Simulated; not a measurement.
# SeTi, ωPBEh: a self-consistent calculation at fixed positions

Program: an electronic-structure code (development build), plane waves with its own PAW datasets. The cell is a known structure type with other elements put in, then strained and with its atoms displaced. It was generated, and needn't be a real material.

## Input

Lengths are in Å, energies in eV and positions fractional. Keys for the starting density, mixing and convergence are left out.

```yaml
crystal:
  lattice:
    - [0.021012, 2.599319, 2.628678]
    - [2.690669, -0.044823, 2.694514]
    - [2.647493, 2.621979, -0.001647]
  atoms:
    - { symbol: Se, position: [0.519051, 0.529907, 0.391376] }
    - { symbol: Ti, position: [0.872324, 0.974176, 0.041328], spin: 1.0 }
kpoints:
  mp_grid: { grid: [6, 6, 6], shift: [0, 0, 0] }
magnetization:
  spin_polarized: true
scf:
  occupations: { method: fermi_dirac }
hamiltonian:
  pseudopotentials: { kind: paw }
  xc: wpbeh
basis:
  ecutwfc: 420
```

## Result

- Free energy: -7970.9894 eV per cell, -3985.4947 eV per atom (its zero depends on the PAW datasets)
- Energy extrapolated to zero smearing: -7970.9861 eV per cell
- Valence electrons: 28
- k-points at the start of the run: 112
- Spin: collinear
- Total spin moment of the cell: about -2.0 μB

Electrons near each atom are the smooth valence density's integral over a sphere (radii in Å: Se 1.40, Ti 1.40). The spheres may overlap, only waves up to 11 Å⁻¹ are summed, and the values aren't ionic charges. The spin moments are the program's own, from other spheres that don't overlap.

| Atom | Electrons | Spin moment, μB |
|---|---|---|
| Se 1 | 15.58 | 0.01 |
| Ti 2 | 11.19 | -1.26 |

Long-wave Fourier components of the smooth valence density, as its integral over the cell times exp(-iG·r), in electrons:

| h k l | d, Å | Re | Im |
|---|---|---|---|
| 0 1 0 | 3.120 | -3.57 | 3.35 |
| 0 0 1 | 3.054 | -1.37 | -9.00 |
| 1 1 1 | 3.051 | -4.64 | 0.79 |
| 1 0 0 | 3.019 | -5.81 | 6.71 |
| 1 1 0 | 2.661 | 13.3 | 2.39 |
| 0 1 1 | 2.658 | 15.4 | 4.10 |
| 1 0 1 | 2.632 | 14.1 | 8.76 |
| 1 2 1 | 1.903 | 10.1 | 4.75 |
| 0 1 -1 | 1.896 | 8.88 | -3.75 |
| 1 -1 0 | 1.878 | 10.9 | 3.20 |
| 1 1 2 | 1.863 | 7.61 | 8.23 |
| 1 0 -1 | 1.859 | 7.18 | -1.22 |
| 2 1 1 | 1.848 | 7.19 | 6.16 |
| 1 2 0 | 1.626 | -3.81 | 6.01 |

This state isn't known to be the ground state.
